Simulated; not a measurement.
# TmCl2, PBE +U with spin-orbit coupling: a self-consistent calculation at fixed positions

Program: an electronic-structure code (development build), plane waves with its own PAW datasets. The cell is a known structure type with other elements put in, at an estimated volume. It was generated, and needn't be a real material.

## Input

Lengths are in Å, energies in eV and positions fractional. Keys for the starting density, mixing and convergence are left out.

```yaml
crystal:
  lattice:
    - [0.0, 3.3401492, 3.3401492]
    - [3.3401492, 0.0, 3.3401492]
    - [3.3401492, 3.3401492, 0.0]
  atoms:
    - { symbol: Tm, position: [0.0, 0.0, 0.0] }
    - { symbol: Cl, position: [0.25, 0.25, 0.25] }
    - { symbol: Cl, position: [0.75, 0.75, 0.75] }
kpoints:
  mp_grid: { grid: [5, 5, 5], shift: [0.0, 0.0, 0.0] }
magnetization:
  noncollinear: true
  spin_orbit: true
scf:
  occupations: { method: gaussian, width: 0.0294 }
hamiltonian:
  pseudopotentials: { kind: paw_fr }
  xc: pbe
  hubbard:
    projectors: all-electron-ortho-atomic
    sites: [{ species: Tm, l: f, u_eff: 6.57 }]
basis:
  ecutwfc: 420
```

## Result

- Free energy: -15090.2366 eV per cell, -5030.0789 eV per atom (its zero depends on the PAW datasets)
- Energy extrapolated to zero smearing: -15090.2288 eV per cell
- Valence electrons: 37
- k-points at the start of the run: 63 (the crystal's symmetry wasn't imposed)
- Spin: spinor wavefunctions, with every site's spin moment under 0.01 μB

Electrons near each atom are the smooth valence density's integral over a sphere (radii in Å: Tm 1.40, Cl 1.28). The spheres may overlap, only waves up to 11 Å⁻¹ are summed, and the values aren't ionic charges.

| Atom | Electrons |
|---|---|
| Tm 1 | 20.87 |
| Cl 2 | 6.29 |
| Cl 3 | 6.29 |

Eigenvalues of the Hubbard occupation matrices (spin and orbital together):

- Tm 1 4f: 0.49 0.49 1.00 1.00 1.00 1.00 1.00 1.00 1.00 1.00 1.00 1.00 1.00 1.00

Long-wave Fourier components of the smooth valence density, as the integral over the cell of the density times exp(-iG·r), in electrons:

| h k l | d, Å | Re | Im |
|---|---|---|---|
| 1 1 1 | 3.857 | 17.9 | 0.00 |
| 0 0 1 | 3.857 | 17.9 | 0.00 |
| 0 1 0 | 3.857 | 17.9 | 0.00 |
| 1 0 0 | 3.857 | 17.9 | 0.00 |
| 0 1 1 | 3.340 | 8.65 | 0.00 |
| 1 0 1 | 3.340 | 8.65 | 0.00 |
| 1 1 0 | 3.340 | 8.65 | 0.00 |
| 1 1 2 | 2.362 | 18.2 | 0.00 |
| 1 2 1 | 2.362 | 18.2 | 0.00 |
| 1 -1 0 | 2.362 | 18.2 | 0.00 |
| 2 1 1 | 2.362 | 18.2 | 0.00 |
| 0 1 -1 | 2.362 | 18.2 | 0.00 |
| 1 0 -1 | 2.362 | 18.2 | 0.00 |
| 0 1 2 | 2.014 | 11.9 | 0.00 |

A later search on this cell and these settings reached a lower state, so the state above isn't the ground state. An open f shell has many self-consistent states, and a run often ends in a higher one.
